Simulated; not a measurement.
# Na2Se4Sb2, PBE: a self-consistent calculation at fixed positions

Program: an electronic-structure code (development build), plane waves with its own PAW datasets. The cell is a known structure type with other elements put in, at an estimated volume. It was generated, and needn't be a real material.

## Input

Lengths are in Å, energies in eV and positions fractional. Keys for the starting density, mixing and convergence are left out.

```yaml
crystal:
  lattice:
    - [6.027852, 0.0, 0.0]
    - [-0.007364, 6.024749, 0.0]
    - [-2.813563, -2.819262, 5.838028]
  atoms:
    - { symbol: Na, position: [0.3684, 0.6338, 0.7495] }
    - { symbol: Na, position: [0.6316, 0.3662, 0.2505] }
    - { symbol: Se, position: [0.3091, 0.1319, 0.7399] }
    - { symbol: Se, position: [0.6909, 0.8681, 0.2601] }
    - { symbol: Sb, position: [0.10271, 0.89721, 0.25] }
    - { symbol: Sb, position: [0.89729, 0.10279, 0.75] }
    - { symbol: Se, position: [0.1319, 0.3093, 0.2406] }
    - { symbol: Se, position: [0.8681, 0.6907, 0.7594] }
kpoints:
  mp_grid: { grid: [4, 4, 3], shift: [0.0, 0.0, 0.0] }
magnetization:
  spin_polarized: false
scf:
  occupations: { method: fermi_dirac, width: 0.0566 }
  lower_state_search: "off"
hamiltonian:
  pseudopotentials: { kind: paw }
  xc: pbe
basis:
  ecutwfc: 420
```

## Result

- Free energy: -37823.0494 eV per cell, -4727.8812 eV per atom (its zero depends on the PAW datasets)
- Energy extrapolated to zero smearing: -37823.0494 eV per cell
- Valence electrons: 112
- k-points at the start of the run: 26
- Spin: not polarised

Electrons near each atom are the smooth valence density's integral over a sphere (radii in Å: Na 1.40, Se 1.40, Sb 1.40). The spheres may overlap, only waves up to 11 Å⁻¹ are summed, and the values aren't ionic charges.

| Atom | Electrons |
|---|---|
| Na 1 | 8.25 |
| Na 2 | 8.25 |
| Se 3 | 15.08 |
| Se 4 | 15.08 |
| Sb 5 | 13.03 |
| Sb 6 | 13.03 |
| Se 7 | 15.08 |
| Se 8 | 15.08 |

Long-wave Fourier components of the smooth valence density, as the integral over the cell of the density times exp(-iG·r), in electrons:

| h k l | d, Å | Re | Im |
|---|---|---|---|
| 0 0 1 | 5.838 | -0.18 | 0.00 |
| 1 0 0 | 5.429 | 17.7 | 0.00 |
| 0 1 0 | 5.425 | 17.8 | 0.00 |
| 1 0 -1 | 5.282 | -0.63 | 0.00 |
| 0 1 -1 | 5.281 | 0.79 | 0.00 |
| 1 -1 0 | 4.264 | 27.7 | 0.00 |
| 1 1 -1 | 4.254 | -0.19 | 0.00 |
| 1 1 0 | 3.518 | -10.7 | 0.00 |
| 1 -1 1 | 3.444 | 9.66 | 0.00 |
| 1 -1 -1 | 3.442 | -9.76 | 0.00 |
| 1 1 -2 | 3.363 | 12.3 | 0.00 |
| 1 0 1 | 3.321 | 4.70 | 0.00 |
| 0 1 1 | 3.319 | -4.80 | 0.00 |
| 0 1 -2 | 3.220 | -8.22 | 0.00 |

This state isn't known to be the ground state.
